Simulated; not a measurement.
# Zr2Ga6, PBE: a self-consistent calculation at fixed positions

Program: an electronic-structure code (development build), plane waves with its own PAW datasets. The cell is disordered. It was generated, and needn't be a real material.

## Input

Lengths are in Å, energies in eV and positions fractional. Keys for the starting density, mixing and convergence are left out.

```yaml
crystal:
  lattice:
    - [5.809448, 0.718165, -0.077633]
    - [-1.078787, 4.557896, 0.931697]
    - [0.007618, -0.517743, 5.369569]
  atoms:
    - { symbol: Zr, position: [0.215254, 0.834267, 0.744997] }
    - { symbol: Zr, position: [0.40031, 0.324675, 0.059963] }
    - { symbol: Ga, position: [0.029998, 0.805726, 0.227495] }
    - { symbol: Ga, position: [0.461831, 0.343928, 0.559269] }
    - { symbol: Ga, position: [0.822187, 0.454868, 0.818884] }
    - { symbol: Ga, position: [0.8914, 0.151943, 0.487897] }
    - { symbol: Ga, position: [0.724329, 0.931286, 0.915298] }
    - { symbol: Ga, position: [0.465661, 0.807519, 0.314233] }
kpoints:
  mp_grid: { grid: [3, 4, 4], shift: [0.0, 0.0, 0.5] }
magnetization:
  spin_polarized: false
scf:
  occupations: { method: fermi_dirac }
  lower_state_search: "off"
hamiltonian:
  pseudopotentials: { kind: paw }
  xc: pbe
basis:
  ecutwfc: 420
```

## Result

- Free energy: -31065.6885 eV per cell, -3883.2111 eV per atom (its zero depends on the PAW datasets)
- Energy extrapolated to zero smearing: -31065.6040 eV per cell
- Valence electrons: 102
- k-points at the start of the run: 24
- Spin: not polarised

Electrons near each atom are the smooth valence density's integral over a sphere (radii in Å: Zr 1.40, Ga 1.40). The spheres may overlap, only waves up to 11 Å⁻¹ are summed, and the values aren't ionic charges.

| Atom | Electrons |
|---|---|
| Zr 1 | 10.09 |
| Zr 2 | 10.13 |
| Ga 3 | 12.17 |
| Ga 4 | 12.31 |
| Ga 5 | 12.31 |
| Ga 6 | 12.08 |
| Ga 7 | 12.30 |
| Ga 8 | 12.28 |

Long-wave Fourier components of the smooth valence density, as its integral over the cell times exp(-iG·r), in electrons:

| h k l | d, Å | Re | Im |
|---|---|---|---|
| 1 0 0 | 5.818 | -4.76 | 6.58 |
| 0 0 1 | 5.366 | -1.80 | 3.61 |
| 0 1 0 | 4.723 | 7.75 | 3.77 |
| 1 0 -1 | 3.969 | 11.6 | 2.86 |
| 1 0 1 | 3.920 | -8.89 | 7.33 |
| 1 -1 0 | 3.877 | -0.03 | -4.71 |
| 0 1 1 | 3.736 | 11.4 | 1.37 |
| 1 1 0 | 3.487 | 14.8 | 8.50 |
| 0 1 -1 | 3.381 | -12.7 | 18.0 |
| 1 -1 -1 | 3.287 | -4.85 | -0.09 |
| 1 1 1 | 3.017 | -12.1 | 6.40 |
| 1 -1 1 | 3.015 | 6.76 | -10.2 |
| 2 0 0 | 2.909 | 8.92 | 20.6 |
| 1 1 -1 | 2.839 | -20.0 | 8.14 |

This state isn't known to be the ground state.
